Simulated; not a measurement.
# Ru4Lu2, r2SCAN +U: a self-consistent calculation at fixed positions

Program: an electronic-structure code (development build), plane waves with its own PAW datasets. The cell is a known structure type with other elements put in, at an estimated volume. It was generated, and needn't be a real material.

## Input

Lengths are in Å, energies in eV and positions fractional. Keys for the starting density, mixing and convergence are left out.

```yaml
crystal:
  lattice:
    - [0.0, 3.699806, 3.699806]
    - [3.699806, 0.0, 3.699806]
    - [3.699806, 3.699806, 0.0]
  atoms:
    - { symbol: Ru, position: [0.625, 0.625, 0.625] }
    - { symbol: Ru, position: [0.125, 0.625, 0.625] }
    - { symbol: Ru, position: [0.625, 0.625, 0.125] }
    - { symbol: Ru, position: [0.625, 0.125, 0.625] }
    - { symbol: Lu, position: [0.0, 0.0, 0.0] }
    - { symbol: Lu, position: [0.25, 0.25, 0.25] }
kpoints:
  mp_grid: { grid: [4, 4, 4], shift: [0.0, 0.0, 0.0] }
magnetization:
  spin_polarized: false
scf:
  occupations: { method: cold, width: 0.0248 }
  lower_state_search: "off"
hamiltonian:
  pseudopotentials: { kind: paw }
  xc: r2scan
  hubbard:
    projectors: all-electron-ortho-atomic
    sites: [{ species: Ru, l: d, u_eff: 0.78 }]
basis:
  ecutwfc: 500
```

## Result

- Free energy: -53049.3042 eV per cell, -8841.5507 eV per atom (its zero depends on the PAW datasets)
- Energy extrapolated to zero smearing: -53049.3048 eV per cell
- Valence electrons: 114
- k-points at the start of the run: 8
- Spin: not polarised

Electrons near each atom are the smooth valence density's integral over a sphere (radii in Å: Ru 1.40, Lu 1.40). The spheres may overlap, only waves up to 11 Å⁻¹ are summed, and the values aren't ionic charges.

| Atom | Electrons |
|---|---|
| Ru 1 | 15.40 |
| Ru 2 | 15.40 |
| Ru 3 | 15.40 |
| Ru 4 | 15.40 |
| Lu 5 | 22.98 |
| Lu 6 | 22.98 |

Eigenvalues of the Hubbard occupation matrices (for one spin):

- Ru 1 4d: 0.65 0.65 0.79 0.79 0.79
- Ru 2 4d: 0.65 0.65 0.79 0.79 0.79
- Ru 3 4d: 0.65 0.65 0.79 0.79 0.79
- Ru 4 4d: 0.65 0.65 0.79 0.79 0.79

Long-wave Fourier components of the smooth valence density, as the integral over the cell of the density times exp(-iG·r), in electrons:

| h k l | d, Å | Re | Im |
|---|---|---|---|
| 0 0 1 | 4.272 | 2.85 | -2.85 |
| 0 1 0 | 4.272 | 2.85 | -2.85 |
| 1 0 0 | 4.272 | 2.85 | -2.85 |
| 1 1 1 | 4.272 | 2.85 | 2.85 |
| 0 1 -1 | 2.616 | 31.3 | 0.00 |
| 1 0 -1 | 2.616 | 31.3 | 0.00 |
| 1 1 2 | 2.616 | 31.3 | 0.00 |
| 1 2 1 | 2.616 | 31.3 | 0.00 |
| 1 -1 0 | 2.616 | 31.3 | 0.00 |
| 2 1 1 | 2.616 | 31.3 | 0.00 |
| 0 1 2 | 2.231 | 23.6 | 23.6 |
| 0 2 1 | 2.231 | 23.6 | 23.6 |
| 1 0 2 | 2.231 | 23.6 | 23.6 |
| 1 1 -1 | 2.231 | 23.6 | -23.6 |

This state isn't known to be the ground state.
